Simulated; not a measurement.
# Ag2Ga2S4, a composed functional: a self-consistent calculation at fixed positions

Program: an electronic-structure code (development build), plane waves with its own PAW datasets. The cell is strained, with displaced atoms. It was generated, and needn't be a real material.

## Input

Lengths are in Å, energies in eV and positions fractional. Keys for the starting density, mixing and convergence are left out.

```yaml
crystal:
  lattice:
    - [0.000173, 5.885381, -0.094692]
    - [5.711425, 0.000173, -0.084925]
    - [2.931659, 3.027362, -5.311449]
  atoms:
    - { symbol: Ag, position: [0.995447, 0.995241, 0.00187] }
    - { symbol: Ag, position: [0.76295, 0.242902, 0.472618] }
    - { symbol: Ga, position: [0.501561, 0.476029, 0.041417] }
    - { symbol: Ga, position: [0.225964, 0.72435, 0.522497] }
    - { symbol: S, position: [0.369664, 0.404751, 0.758617] }
    - { symbol: S, position: [0.647132, 0.154471, 0.230316] }
    - { symbol: S, position: [0.872476, 0.83491, 0.734519] }
    - { symbol: S, position: [0.163564, 0.608276, 0.235223] }
kpoints:
  mp_grid: { grid: [2, 2, 2], shift: [0, 0, 0] }
magnetization:
  spin_polarized: false
scf:
  occupations: { method: methfessel_paxton, width: 0.0184 }
hamiltonian:
  pseudopotentials: { kind: paw }
  xc: { exchange: pbe, correlation: pbe, exx: { coeff: 0.142 } }
basis:
  ecutwfc: 420
```

## Result

The hybrid ran on the mesh above. Its free energy and density were then corrected to a 4×4×4 mesh, by adding the change that a PBE run showed between the two meshes.

- Free energy: -26363.8295 eV per cell, -3295.4787 eV per atom (its zero depends on the PAW datasets)
- Valence electrons: 88
- k-points at the start of the run: 8
- Spin: not polarised

Electrons near each atom are the smooth valence density's integral over a sphere (radii in Å: Ag 1.40, Ga 1.40, S 1.32). The spheres may overlap, only waves up to 11 Å⁻¹ are summed, and the values aren't ionic charges.

| Atom | Electrons |
|---|---|
| Ag 1 | 18.08 |
| Ag 2 | 18.20 |
| Ga 3 | 12.38 |
| Ga 4 | 12.06 |
| S 5 | 5.35 |
| S 6 | 5.56 |
| S 7 | 5.46 |
| S 8 | 5.45 |

Long-wave Fourier components of the smooth valence density, as the integral over the cell of the density times exp(-iG·r), in electrons:

| h k l | d, Å | Re | Im |
|---|---|---|---|
| 0 0 1 | 5.218 | 0.79 | -4.21 |
| 1 0 1 | 5.197 | 6.26 | -1.93 |
| 0 1 1 | 5.072 | -0.67 | 5.12 |
| 1 0 0 | 5.056 | 7.81 | 5.52 |
| 0 1 0 | 4.948 | 1.83 | -6.02 |
| 1 -1 0 | 4.099 | 0.06 | 1.42 |
| 1 1 1 | 4.096 | 0.47 | -5.85 |
| 1 1 2 | 3.292 | 44.9 | -10.4 |
| 1 -1 1 | 3.225 | 44.4 | 6.88 |
| 1 -1 -1 | 3.221 | 42.8 | -12.9 |
| 1 1 0 | 3.156 | 45.1 | 15.5 |
| 1 0 2 | 3.038 | 1.38 | 7.94 |
| 0 1 2 | 3.010 | 12.1 | -0.26 |
| 1 0 -1 | 2.953 | -2.00 | -5.83 |

This state isn't known to be the ground state.
